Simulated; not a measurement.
# Yb2H4, PBE: a self-consistent calculation at fixed positions

Program: an electronic-structure code (development build), plane waves with its own PAW datasets. The cell is a known structure type with other elements put in, then strained and with its atoms displaced. It was generated, and needn't be a real material.

## Input

Lengths are in Å, energies in eV and positions fractional. Keys for the starting density, mixing and convergence are left out.

```yaml
crystal:
  lattice:
    - [4.845795, -0.075872, -0.0275]
    - [-0.079305, 5.089438, 0.015043]
    - [-0.018126, 0.009486, 3.190161]
  atoms:
    - { symbol: Yb, position: [0.000223, 0.002464, 0.99306] }
    - { symbol: Yb, position: [0.493963, 0.506297, 0.509243] }
    - { symbol: H, position: [0.256098, 0.345864, 0.995911] }
    - { symbol: H, position: [0.730642, 0.652177, 0.992347] }
    - { symbol: H, position: [0.760803, 0.1562, 0.498856] }
    - { symbol: H, position: [0.242971, 0.855169, 0.487432] }
kpoints:
  mp_grid: { grid: [4, 4, 6], shift: [0.5, 0.0, 0.5] }
magnetization:
  spin_polarized: false
scf:
  occupations: { method: fermi_dirac }
  lower_state_search: "off"
hamiltonian:
  pseudopotentials: { kind: paw }
  xc: pbe
basis:
  ecutwfc: 420
```

## Result

- Free energy: -27655.4263 eV per cell, -4609.2377 eV per atom (its zero depends on the PAW datasets)
- Energy extrapolated to zero smearing: -27655.3402 eV per cell
- Valence electrons: 52
- k-points at the start of the run: 48
- Spin: not polarised

Electrons near each atom are the smooth valence density's integral over a sphere (radii in Å: Yb 1.40, H 0.66). The spheres may overlap, only waves up to 11 Å⁻¹ are summed, and the values aren't ionic charges.

| Atom | Electrons |
|---|---|
| Yb 1 | 22.15 |
| Yb 2 | 22.15 |
| H 3 | 0.71 |
| H 4 | 0.71 |
| H 5 | 0.69 |
| H 6 | 0.70 |

Long-wave Fourier components of the smooth valence density, as its integral over the cell times exp(-iG·r), in electrons:

| h k l | d, Å | Re | Im |
|---|---|---|---|
| 0 1 0 | 5.088 | 0.04 | 0.44 |
| 1 0 0 | 4.844 | -0.03 | -0.80 |
| 1 -1 0 | 3.564 | 36.1 | 1.67 |
| 1 1 0 | 3.455 | 35.6 | -0.47 |
| 0 0 1 | 3.190 | 0.02 | 1.72 |
| 0 1 1 | 2.709 | 29.1 | -1.11 |
| 0 1 -1 | 2.696 | 29.0 | -0.53 |
| 1 0 -1 | 2.678 | 30.4 | 0.78 |
| 1 0 1 | 2.651 | 30.1 | 0.33 |
| 0 2 0 | 2.544 | 28.7 | -1.60 |
| 2 0 0 | 2.422 | 25.9 | 0.96 |
| 1 -1 -1 | 2.392 | 2.37 | -2.35 |
| 1 -1 1 | 2.363 | 2.14 | 0.68 |
| 1 1 -1 | 2.349 | -2.12 | -1.54 |

This state isn't known to be the ground state.
